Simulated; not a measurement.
# Pt8Cu2Rb4, PBE: a self-consistent calculation at fixed positions

Program: an electronic-structure code (development build), plane waves with its own PAW datasets. The cell is a known structure type with other elements put in, then strained and with its atoms displaced. It was generated, and needn't be a real material.

## Input

Lengths are in Å, energies in eV and positions fractional. Keys for the starting density, mixing and convergence are left out.

```yaml
crystal:
  lattice:
    - [-0.037547, 6.582242, 0.007408]
    - [7.192419, -3.331642, 0.017011]
    - [-0.019169, -0.007398, -6.529741]
  atoms:
    - { symbol: Pt, position: [0.123056, 0.270671, 0.993268] }
    - { symbol: Pt, position: [0.358754, 0.698915, 0.474689] }
    - { symbol: Pt, position: [0.855293, 0.702294, 0.989329] }
    - { symbol: Pt, position: [0.655556, 0.293361, 0.548409] }
    - { symbol: Pt, position: [0.228473, 0.97964, 0.763104] }
    - { symbol: Pt, position: [0.259066, 0.99825, 0.277617] }
    - { symbol: Pt, position: [0.785839, 0.025727, 0.232474] }
    - { symbol: Pt, position: [0.737751, 0.991474, 0.750494] }
    - { symbol: Cu, position: [0.978644, 0.986523, 0.989397] }
    - { symbol: Cu, position: [0.508261, 0.000199, 0.496127] }
    - { symbol: Rb, position: [0.377068, 0.703294, 0.023471] }
    - { symbol: Rb, position: [0.147264, 0.277348, 0.495528] }
    - { symbol: Rb, position: [0.649199, 0.28252, 0.014681] }
    - { symbol: Rb, position: [0.862672, 0.702356, 0.508587] }
kpoints:
  mp_grid: { grid: [3, 3, 3], shift: [0.5, 0.0, 0.5] }
magnetization:
  spin_polarized: false
scf:
  occupations: { method: fermi_dirac }
  lower_state_search: "off"
hamiltonian:
  pseudopotentials: { kind: paw }
  xc: pbe
basis:
  ecutwfc: 420
```

## Result

- Free energy: -126488.1310 eV per cell, -9034.8665 eV per atom (its zero depends on the PAW datasets)
- Energy extrapolated to zero smearing: -126487.9184 eV per cell
- Valence electrons: 218
- k-points at the start of the run: 14
- Spin: not polarised

Electrons near each atom are the smooth valence density's integral over a sphere (radii in Å: Pt 1.40, Cu 1.40, Rb 1.40). The spheres may overlap, only waves up to 11 Å⁻¹ are summed, and the values aren't ionic charges.

| Atom | Electrons |
|---|---|
| Pt 1 | 17.16 |
| Pt 2 | 16.98 |
| Pt 3 | 17.14 |
| Pt 4 | 17.01 |
| Pt 5 | 16.95 |
| Pt 6 | 17.00 |
| Pt 7 | 17.11 |
| Pt 8 | 17.04 |
| Cu 9 | 21.15 |
| Cu 10 | 20.32 |
| Rb 11 | 7.58 |
| Rb 12 | 7.59 |
| Rb 13 | 7.59 |
| Rb 14 | 7.58 |

Long-wave Fourier components of the smooth valence density, as its integral over the cell times exp(-iG·r), in electrons:

| h k l | d, Å | Re | Im |
|---|---|---|---|
| 0 1 0 | 7.173 | 77.4 | 0.81 |
| 0 0 1 | 6.530 | 1.07 | 3.50 |
| 1 -1 0 | 6.008 | 0.07 | 2.93 |
| 1 0 0 | 5.957 | 5.18 | 5.77 |
| 0 1 -1 | 4.843 | 1.21 | 0.04 |
| 0 1 1 | 4.815 | 3.19 | 1.05 |
| 1 -1 1 | 4.422 | 58.1 | 4.14 |
| 1 -1 -1 | 4.421 | 45.7 | 1.06 |
| 1 0 -1 | 4.411 | 59.8 | 4.94 |
| 1 0 1 | 4.391 | 46.6 | 7.14 |
| 1 -2 0 | 3.890 | -2.49 | 0.24 |
| 1 1 0 | 3.848 | 7.77 | -0.99 |
| 0 2 0 | 3.587 | 18.2 | -3.50 |
| 1 -2 1 | 3.347 | 5.84 | 3.86 |

This state isn't known to be the ground state.
